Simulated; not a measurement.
# GeLiAl, r2SCAN: a self-consistent calculation at fixed positions

Program: an electronic-structure code (development build), plane waves with its own PAW datasets. The cell matches entry 2014790 of the Crystallography Open Database, at 1.039 times its volume per atom.

## Input

Lengths are in Å, energies in eV and positions fractional. Keys for the starting density, mixing and convergence are left out.

```yaml
crystal:
  lattice:
    - [0.0, 3.027731, 3.027731]
    - [3.027731, 0.0, 3.027731]
    - [3.027731, 3.027731, 0.0]
  atoms:
    - { symbol: Ge, position: [0.5, 0.5, 0.5] }
    - { symbol: Li, position: [0.75, 0.75, 0.75] }
    - { symbol: Al, position: [0.25, 0.25, 0.25] }
kpoints:
  mp_grid: { grid: [5, 5, 5], shift: [0.0, 0.0, 0.0] }
magnetization:
  spin_polarized: false
scf:
  occupations: { method: methfessel_paxton, width: 0.1177 }
  lower_state_search: "off"
hamiltonian:
  pseudopotentials: { kind: paw }
  xc: r2scan
basis:
  ecutwfc: 500
```

## Result

- Free energy: -5049.4570 eV per cell, -1683.1523 eV per atom (its zero depends on the PAW datasets)
- Energy extrapolated to zero smearing: -5049.4570 eV per cell
- Valence electrons: 20
- k-points at the start of the run: 10
- Spin: not polarised

Electrons near each atom are the smooth valence density's integral over a sphere (radii in Å: Ge 1.40, Li 1.40, Al 1.40). The spheres may overlap, only waves up to 11 Å⁻¹ are summed, and the values aren't ionic charges.

| Atom | Electrons |
|---|---|
| Ge 1 | 13.17 |
| Li 2 | 2.85 |
| Al 3 | 2.02 |

Long-wave Fourier components of the smooth valence density, as its integral over the cell times exp(-iG·r), in electrons:

| h k l | d, Å | Re | Im |
|---|---|---|---|
| 0 1 0 | 3.496 | -10.6 | 1.18 |
| 1 0 0 | 3.496 | -10.6 | 1.18 |
| 1 1 1 | 3.496 | -10.6 | -1.18 |
| 0 0 1 | 3.496 | -10.6 | 1.18 |
| 0 1 1 | 3.028 | 7.46 | 0.00 |
| 1 0 1 | 3.028 | 7.46 | 0.00 |
| 1 1 0 | 3.028 | 7.46 | 0.00 |
| 0 1 -1 | 2.141 | 9.09 | 0.00 |
| 1 0 -1 | 2.141 | 9.09 | 0.00 |
| 1 1 2 | 2.141 | 9.09 | 0.00 |
| 1 2 1 | 2.141 | 9.09 | 0.00 |
| 1 -1 0 | 2.141 | 9.09 | 0.00 |
| 2 1 1 | 2.141 | 9.09 | 0.00 |
| 0 1 2 | 1.826 | -6.64 | -1.60 |

This state isn't known to be the ground state.
